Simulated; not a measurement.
# Pb2Au4, r2SCANh: a self-consistent calculation at fixed positions

Program: an electronic-structure code (development build), plane waves with its own PAW datasets. The cell is strained, with displaced atoms. It was generated, and needn't be a real material.

## Input

Lengths are in Å, energies in eV and positions fractional. Keys for the starting density, mixing and convergence are left out.

```yaml
crystal:
  lattice:
    - [0.056071, 3.909317, 4.081033]
    - [3.741333, 0.078583, 4.058521]
    - [3.770466, 3.915937, 0.049451]
  atoms:
    - { symbol: Pb, position: [0.002349, 0.022579, 0.003383] }
    - { symbol: Pb, position: [0.249941, 0.256223, 0.254356] }
    - { symbol: Au, position: [0.612238, 0.628408, 0.625207] }
    - { symbol: Au, position: [0.12936, 0.632552, 0.615541] }
    - { symbol: Au, position: [0.649907, 0.615061, 0.114466] }
    - { symbol: Au, position: [0.642854, 0.113014, 0.620166] }
kpoints:
  mp_grid: { grid: [2, 3, 2], shift: [0, 0, 0] }
magnetization:
  spin_polarized: false
scf:
  occupations: { method: fermi_dirac, width: 0.1274 }
hamiltonian:
  pseudopotentials: { kind: paw }
  xc: r2scanh
basis:
  ecutwfc: 500
```

## Result

The hybrid ran on the mesh above. Its free energy and density were then corrected to a 4×4×4 mesh, by adding the change that an r2SCAN run showed between the two meshes.

- Free energy: -76488.6914 eV per cell, -12748.1152 eV per atom (its zero depends on the PAW datasets)
- Valence electrons: 104
- k-points at the start of the run: 8
- Spin: not polarised

Electrons near each atom are the smooth valence density's integral over a sphere (radii in Å: Pb 1.40, Au 1.40). The spheres may overlap, only waves up to 11 Å⁻¹ are summed, and the values aren't ionic charges.

| Atom | Electrons |
|---|---|
| Pb 1 | 12.02 |
| Pb 2 | 12.00 |
| Au 3 | 18.01 |
| Au 4 | 18.06 |
| Au 5 | 18.04 |
| Au 6 | 18.06 |

Long-wave Fourier components of the smooth valence density, as its integral over the cell times exp(-iG·r), in electrons:

| h k l | d, Å | Re | Im |
|---|---|---|---|
| 1 1 1 | 4.546 | -11.9 | -11.9 |
| 0 0 1 | 4.473 | -11.7 | 10.7 |
| 1 0 0 | 4.456 | -9.23 | 12.5 |
| 0 1 0 | 4.424 | -10.8 | 10.6 |
| 1 1 0 | 4.045 | 1.00 | -1.08 |
| 1 0 1 | 3.872 | 0.78 | -0.06 |
| 0 1 1 | 3.727 | -3.48 | -1.05 |
| 2 1 1 | 2.822 | 13.6 | -6.21 |
| 0 1 -1 | 2.772 | 13.5 | -2.74 |
| 1 2 1 | 2.750 | 13.1 | -4.27 |
| 1 0 -1 | 2.732 | 13.6 | 2.89 |
| 1 1 2 | 2.716 | 13.2 | -2.23 |
| 1 -1 0 | 2.656 | 12.8 | 1.60 |
| 2 2 1 | 2.432 | 18.9 | -20.3 |

This state isn't known to be the ground state.
